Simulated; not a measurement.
# BaP2O8ZrS, r2SCAN: a self-consistent calculation at fixed positions

Program: an electronic-structure code (development build), plane waves with its own PAW datasets. The cell is a crystal's, with a point defect. It was generated, and needn't be a real material.

## Input

Lengths are in Å, energies in eV and positions fractional. Keys for the starting density, mixing and convergence are left out.

```yaml
crystal:
  lattice:
    - [5.474516, -0.029725, 0.035573]
    - [-2.763001, 4.418338, -0.023426]
    - [0.053324, -0.009761, 8.501593]
  atoms:
    - { symbol: Ba, position: [0.992941, 0.999616, 0.001271] }
    - { symbol: P, position: [0.368305, 0.697085, 0.72455] }
    - { symbol: P, position: [0.68293, 0.358963, 0.249927] }
    - { symbol: O, position: [0.385999, 0.722581, 0.943516] }
    - { symbol: O, position: [0.665052, 0.319304, 0.06936] }
    - { symbol: Zr, position: [0.046597, 0.971052, 0.493534] }
    - { symbol: O, position: [0.108439, 0.306114, 0.68313] }
    - { symbol: O, position: [0.668065, 0.848193, 0.6753] }
    - { symbol: O, position: [0.18827, 0.825941, 0.674435] }
    - { symbol: O, position: [0.369015, 0.176319, 0.32756] }
    - { symbol: O, position: [0.844065, 0.661445, 0.328733] }
    - { symbol: O, position: [0.83483, 0.189694, 0.317067] }
    - { symbol: S, position: [0.752909, 0.407435, 0.76305] }
kpoints:
  mp_grid: { grid: [4, 4, 2], shift: [0.5, 0.5, 0.0] }
magnetization:
  spin_polarized: false
scf:
  occupations: { method: fermi_dirac }
  lower_state_search: "off"
hamiltonian:
  pseudopotentials: { kind: paw }
  xc: r2scan
basis:
  ecutwfc: 500
```

## Result

- Free energy: -17138.9244 eV per cell, -1318.3788 eV per atom (its zero depends on the PAW datasets)
- Energy extrapolated to zero smearing: -17138.8543 eV per cell
- Valence electrons: 86
- k-points at the start of the run: 16
- Spin: not polarised

Electrons near each atom are the smooth valence density's integral over a sphere (radii in Å: Ba 1.40, P 1.39, O 0.95, Zr 1.40, S 1.32). The spheres may overlap, only waves up to 11 Å⁻¹ are summed, and the values aren't ionic charges.

| Atom | Electrons |
|---|---|
| Ba 1 | 7.26 |
| P 2 | 8.21 |
| P 3 | 9.35 |
| O 4 | 5.56 |
| O 5 | 5.84 |
| Zr 6 | 10.00 |
| O 7 | 5.67 |
| O 8 | 5.98 |
| O 9 | 5.97 |
| O 10 | 5.91 |
| O 11 | 6.05 |
| O 12 | 5.82 |
| S 13 | 5.00 |

Long-wave Fourier components of the smooth valence density, as its integral over the cell times exp(-iG·r), in electrons:

| h k l | d, Å | Re | Im |
|---|---|---|---|
| 0 0 1 | 8.501 | -7.01 | 4.46 |
| 1 -1 0 | 4.673 | 3.60 | -6.65 |
| 1 0 0 | 4.626 | 9.48 | 5.38 |
| 0 1 0 | 4.403 | 9.56 | -1.18 |
| 0 0 2 | 4.250 | -7.30 | 0.19 |
| 1 -1 1 | 4.116 | -22.0 | 1.72 |
| 1 0 1 | 4.080 | 1.03 | 3.19 |
| 1 -1 -1 | 4.074 | 7.11 | 6.12 |
| 1 0 -1 | 4.047 | -20.9 | 3.13 |
| 0 1 -1 | 3.914 | 6.34 | -0.75 |
| 0 1 1 | 3.906 | -21.1 | -1.47 |
| 1 -1 2 | 3.163 | 11.6 | 0.57 |
| 1 0 2 | 3.145 | 2.27 | -5.68 |
| 1 -1 -2 | 3.126 | 4.34 | -2.16 |

This state isn't known to be the ground state.
